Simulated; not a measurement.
# ZnO4C4H4, r2SCAN: a self-consistent calculation at fixed positions

Program: an electronic-structure code (development build), plane waves with its own PAW datasets. The cell is strained, with displaced atoms. It was generated, and needn't be a real material.

## Input

Lengths are in Å, energies in eV and positions fractional. Keys for the starting density, mixing and convergence are left out.

```yaml
crystal:
  lattice:
    - [3.659645, 2.905791, -0.011429]
    - [3.639205, -2.879885, -0.008869]
    - [1.926117, 0.009317, -5.715682]
  atoms:
    - { symbol: Zn, position: [0.002115, 0.009955, 0.994797] }
    - { symbol: O, position: [0.808929, 0.191438, 0.754484] }
    - { symbol: O, position: [0.791654, 0.198651, 0.245453] }
    - { symbol: C, position: [0.389239, 0.402079, 0.596038] }
    - { symbol: C, position: [0.587453, 0.599962, 0.41802] }
    - { symbol: H, position: [0.238168, 0.541525, 0.672753] }
    - { symbol: H, position: [0.452746, 0.761866, 0.330232] }
    - { symbol: H, position: [0.309798, 0.292202, 0.498231] }
    - { symbol: H, position: [0.69054, 0.699623, 0.502335] }
    - { symbol: C, position: [0.551163, 0.20168, 0.755317] }
    - { symbol: C, position: [0.798831, 0.448073, 0.237608] }
    - { symbol: O, position: [0.420104, 0.000292, 0.901703] }
    - { symbol: O, position: [0.995111, 0.594744, 0.091337] }
kpoints:
  mp_grid: { grid: [4, 4, 3], shift: [0.0, 0.0, 0.0] }
magnetization:
  spin_polarized: false
scf:
  occupations: { method: fermi_dirac }
  lower_state_search: "off"
hamiltonian:
  pseudopotentials: { kind: paw }
  xc: r2scan
basis:
  ecutwfc: 500
```

## Result

- Free energy: -6668.5216 eV per cell, -512.9632 eV per atom (its zero depends on the PAW datasets)
- Energy extrapolated to zero smearing: -6668.5216 eV per cell
- Valence electrons: 56
- k-points at the start of the run: 26
- Spin: not polarised

Electrons near each atom are the smooth valence density's integral over a sphere (radii in Å: Zn 1.40, O 0.95, C 1.06, H 0.66). The spheres may overlap, only waves up to 11 Å⁻¹ are summed, and the values aren't ionic charges.

| Atom | Electrons |
|---|---|
| Zn 1 | 12.45 |
| O 2 | 6.17 |
| O 3 | 6.22 |
| C 4 | 5.15 |
| C 5 | 5.01 |
| H 6 | 1.07 |
| H 7 | 1.01 |
| H 8 | 0.93 |
| H 9 | 0.96 |
| C 10 | 6.08 |
| C 11 | 6.07 |
| O 12 | 6.04 |
| O 13 | 6.01 |

Long-wave Fourier components of the smooth valence density, as its integral over the cell times exp(-iG·r), in electrons:

| h k l | d, Å | Re | Im |
|---|---|---|---|
| 0 0 1 | 5.710 | 12.1 | 0.83 |
| 1 0 0 | 4.450 | 5.52 | 9.76 |
| 0 1 0 | 4.422 | 6.13 | -10.2 |
| 1 0 1 | 3.929 | 20.9 | -8.02 |
| 0 1 1 | 3.906 | 20.3 | 9.00 |
| 1 1 1 | 3.496 | -3.85 | -0.50 |
| 1 1 0 | 3.455 | 11.1 | -0.05 |
| 1 0 -1 | 3.202 | 8.66 | 5.40 |
| 0 1 -1 | 3.193 | 8.54 | -6.32 |
| 1 -1 0 | 2.893 | -2.86 | -0.50 |
| 0 0 2 | 2.855 | 1.45 | 0.33 |
| 1 0 2 | 2.669 | 4.88 | -17.7 |
| 1 1 2 | 2.662 | 4.63 | -0.46 |
| 0 1 2 | 2.660 | 4.09 | 18.8 |

This state isn't known to be the ground state.
